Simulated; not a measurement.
# CaCuO2, PBEsol with spin-orbit coupling: a self-consistent calculation at fixed positions

Program: an electronic-structure code (development build), plane waves with its own PAW datasets. The cell is a known structure type with other elements put in, then strained and with its atoms displaced. It was generated, and needn't be a real material.

## Input

Lengths are in Å, energies in eV and positions fractional. Keys for the starting density, mixing and convergence are left out.

```yaml
crystal:
  lattice:
    - [3.851883, -0.011934, 0.060654]
    - [-0.011934, 4.064245, 0.084484]
    - [0.052291, 0.072835, 3.371459]
  atoms:
    - { symbol: Ca, position: [0.52698, 0.550054, 0.471185] }
    - { symbol: Cu, position: [0.010092, 0.04034, 0.95381], spin: 1, spin_axis: [0.0155, 0.0216, 0.99965] }
    - { symbol: O, position: [0.500146, 0.915643, 0.983959] }
    - { symbol: O, position: [0.978799, 0.501628, 0.944125] }
kpoints:
  mp_grid: { grid: [5, 5, 5], shift: [0.0, 0.5, 0.0] }
magnetization:
  noncollinear: true
  spin_orbit: true
scf:
  occupations: { method: fermi_dirac }
hamiltonian:
  pseudopotentials: { kind: paw_fr }
  xc: pbesol
basis:
  ecutwfc: 420
```

## Result

- Free energy: -9506.1157 eV per cell, -2376.5289 eV per atom (its zero depends on the PAW datasets)
- Energy extrapolated to zero smearing: -9506.1043 eV per cell
- Valence electrons: 41
- k-points at the start of the run: 125
- Spin: spinor wavefunctions, with every site's spin moment under 0.01 μB

Electrons near each atom are the smooth valence density's integral over a sphere (radii in Å: Ca 1.40, Cu 1.40, O 0.95). The spheres may overlap, only waves up to 11 Å⁻¹ are summed, and the values aren't ionic charges.

| Atom | Electrons |
|---|---|
| Ca 1 | 8.64 |
| Cu 2 | 18.90 |
| O 3 | 5.62 |
| O 4 | 5.59 |

Long-wave Fourier components of the smooth valence density, as its integral over the cell times exp(-iG·r), in electrons:

| h k l | d, Å | Re | Im |
|---|---|---|---|
| 0 1 0 | 4.061 | 8.21 | 0.82 |
| 1 0 0 | 3.850 | 9.11 | 0.82 |
| 0 0 1 | 3.368 | 17.8 | 5.37 |
| 1 -1 0 | 2.804 | 11.1 | 5.01 |
| 1 1 0 | 2.784 | 10.1 | -9.57 |
| 0 1 1 | 2.648 | 18.0 | 0.84 |
| 1 0 1 | 2.575 | 17.5 | 4.52 |
| 0 1 -1 | 2.540 | 15.5 | -6.14 |
| 1 0 -1 | 2.496 | 16.7 | -6.63 |
| 1 1 1 | 2.203 | 2.55 | -2.65 |
| 1 -1 -1 | 2.162 | 2.10 | 1.57 |
| 1 -1 1 | 2.148 | 1.04 | 4.11 |
| 1 1 -1 | 2.093 | 0.71 | -4.98 |
| 0 2 0 | 2.031 | 17.7 | -5.20 |

This state isn't known to be the ground state.
